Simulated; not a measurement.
# O8La4AuLi, PBE: a self-consistent calculation at fixed positions

Program: an electronic-structure code (development build), plane waves with its own PAW datasets. The cell is strained, with displaced atoms. It was generated, and needn't be a real material.

## Input

Lengths are in Å, energies in eV and positions fractional. Keys for the starting density, mixing and convergence are left out.

```yaml
crystal:
  lattice:
    - [-5.972166, 0.000164, -0.091831]
    - [0.000164, -5.875867, -0.032658]
    - [0.099151, 2.973262, 6.434138]
  atoms:
    - { symbol: O, position: [0.751338, 0.738541, 0.999675] }
    - { symbol: O, position: [0.242067, 0.283516, 0.011613] }
    - { symbol: O, position: [0.719933, 0.219849, 0.969398] }
    - { symbol: O, position: [0.255664, 0.71345, 0.980586] }
    - { symbol: La, position: [0.985876, 0.145251, 0.295482] }
    - { symbol: La, position: [0.973911, 0.860143, 0.713338] }
    - { symbol: La, position: [0.504446, 0.316454, 0.695763] }
    - { symbol: La, position: [0.493961, 0.633438, 0.295187] }
    - { symbol: Au, position: [0.509242, 0.976482, 0.99977] }
    - { symbol: O, position: [0.76957, 0.014685, 0.494744] }
    - { symbol: O, position: [0.242622, 0.517358, 0.500192] }
    - { symbol: O, position: [0.23321, 0.993443, 0.515548] }
    - { symbol: O, position: [0.740254, 0.508132, 0.515626] }
    - { symbol: Li, position: [0.005661, 0.510633, 0.008635] }
kpoints:
  mp_grid: { grid: [3, 4, 3], shift: [0.0, 0.0, 0.5] }
magnetization:
  spin_polarized: false
scf:
  occupations: { method: fermi_dirac }
  lower_state_search: "off"
hamiltonian:
  pseudopotentials: { kind: paw }
  xc: pbe
basis:
  ecutwfc: 420
```

## Result

- Free energy: -42910.5893 eV per cell, -3065.0421 eV per atom (its zero depends on the PAW datasets)
- Energy extrapolated to zero smearing: -42910.5827 eV per cell
- Valence electrons: 114
- k-points at the start of the run: 19
- Spin: not polarised

Electrons near each atom are the smooth valence density's integral over a sphere (radii in Å: O 0.95, La 1.40, Au 1.40, Li 1.40). The spheres may overlap, only waves up to 11 Å⁻¹ are summed, and the values aren't ionic charges.

| Atom | Electrons |
|---|---|
| O 1 | 5.61 |
| O 2 | 5.52 |
| O 3 | 5.64 |
| O 4 | 5.56 |
| La 5 | 8.18 |
| La 6 | 8.20 |
| La 7 | 8.20 |
| La 8 | 8.16 |
| Au 9 | 18.00 |
| O 10 | 5.69 |
| O 11 | 5.60 |
| O 12 | 5.63 |
| O 13 | 5.65 |
| Li 14 | 3.18 |

Long-wave Fourier components of the smooth valence density, as the integral over the cell of the density times exp(-iG·r), in electrons:

| h k l | d, Å | Re | Im |
|---|---|---|---|
| 0 0 1 | 6.415 | 9.40 | 2.24 |
| 1 0 0 | 5.970 | -13.9 | 2.56 |
| 0 1 -1 | 5.365 | 11.3 | 0.80 |
| 0 1 0 | 5.320 | 12.9 | 1.72 |
| 1 0 -1 | 4.439 | -12.4 | 0.46 |
| 1 0 1 | 4.305 | -15.2 | 0.02 |
| 1 1 -1 | 4.016 | -5.11 | 2.28 |
| 1 -1 0 | 3.998 | -1.77 | 5.29 |
| 1 -1 1 | 3.966 | -0.47 | 3.11 |
| 1 1 0 | 3.946 | -0.52 | 4.23 |
| 0 1 -2 | 3.476 | 9.08 | 2.64 |
| 0 1 1 | 3.440 | 9.41 | 3.82 |
| 0 0 2 | 3.208 | 36.2 | 0.49 |
| 1 1 -2 | 3.037 | -24.6 | -3.39 |

This state isn't known to be the ground state.
